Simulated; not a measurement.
# CFH3, a composed functional: a self-consistent calculation at fixed positions

Program: an electronic-structure code (development build), plane waves with its own PAW datasets. The system is an isolated atom, molecule or cluster in a periodic box.

## Input

Lengths are in Å, energies in eV and positions fractional. Keys for the starting density, mixing and convergence are left out.

```yaml
crystal:
  lattice:
    - [13.999045, 0.0, 0.0]
    - [0.0, 13.592311, 0.0]
    - [0.0, 0.0, 13.639718]
  atoms:
    - { symbol: C, position: [0.490417235, 0.501815228, 0.507469911] }
    - { symbol: F, position: [0.573889976, 0.550713857, 0.507739855] }
    - { symbol: H, position: [0.478491063, 0.467623916, 0.437335541] }
    - { symbol: H, position: [0.426110024, 0.561139123, 0.516493847] }
    - { symbol: H, position: [0.48400294, 0.438860877, 0.562664459] }
kpoints:
  mp_grid: { grid: [1, 1, 1], shift: [0.0, 0.0, 0.0] }
magnetization:
  spin_polarized: false
scf:
  occupations: { method: fixed }
  lower_state_search: "off"
hamiltonian:
  pseudopotentials: { kind: paw }
  xc: { exchange: rpbe, correlation: lda }
basis:
  ecutwfc: 420
```

## Result

- Free energy: -1127.0812 eV per cell, -225.4162 eV per atom (its zero depends on the PAW datasets)
- Valence electrons: 14
- k-points at the start of the run: 1
- Spin: not polarised

Electrons near each atom are the smooth valence density's integral over a sphere (radii in Å: C 1.06, F 0.96, H 0.66). The spheres may overlap, only waves up to 11 Å⁻¹ are summed, and the values aren't ionic charges.

| Atom | Electrons |
|---|---|
| C 1 | 4.78 |
| F 2 | 6.86 |
| H 3 | 0.92 |
| H 4 | 0.77 |
| H 5 | 0.84 |

Long-wave Fourier components of the smooth valence density, as its integral over the cell times exp(-iG·r), in electrons:

| h k l | d, Å | Re | Im |
|---|---|---|---|
| 1 0 0 | 13.999 | -12.9 | 2.29 |
| 0 0 1 | 13.640 | -13.6 | 0.63 |
| 0 1 0 | 13.592 | -13.2 | 2.08 |
| 1 0 1 | 9.769 | 12.3 | -2.85 |
| 1 0 -1 | 9.769 | 12.6 | -1.71 |
| 1 1 0 | 9.752 | 11.3 | -3.93 |
| 1 -1 0 | 9.752 | 13.0 | -0.36 |
| 0 1 1 | 9.628 | 12.7 | -2.66 |
| 0 1 -1 | 9.628 | 12.9 | -1.51 |
| 1 1 1 | 7.933 | -10.7 | 4.41 |
| 1 1 -1 | 7.933 | -11.1 | 3.44 |
| 1 -1 1 | 7.933 | -12.6 | 0.90 |
| 1 -1 -1 | 7.933 | -12.7 | -0.21 |
| 2 0 0 | 7.000 | 9.81 | -3.87 |

This state isn't known to be the ground state.
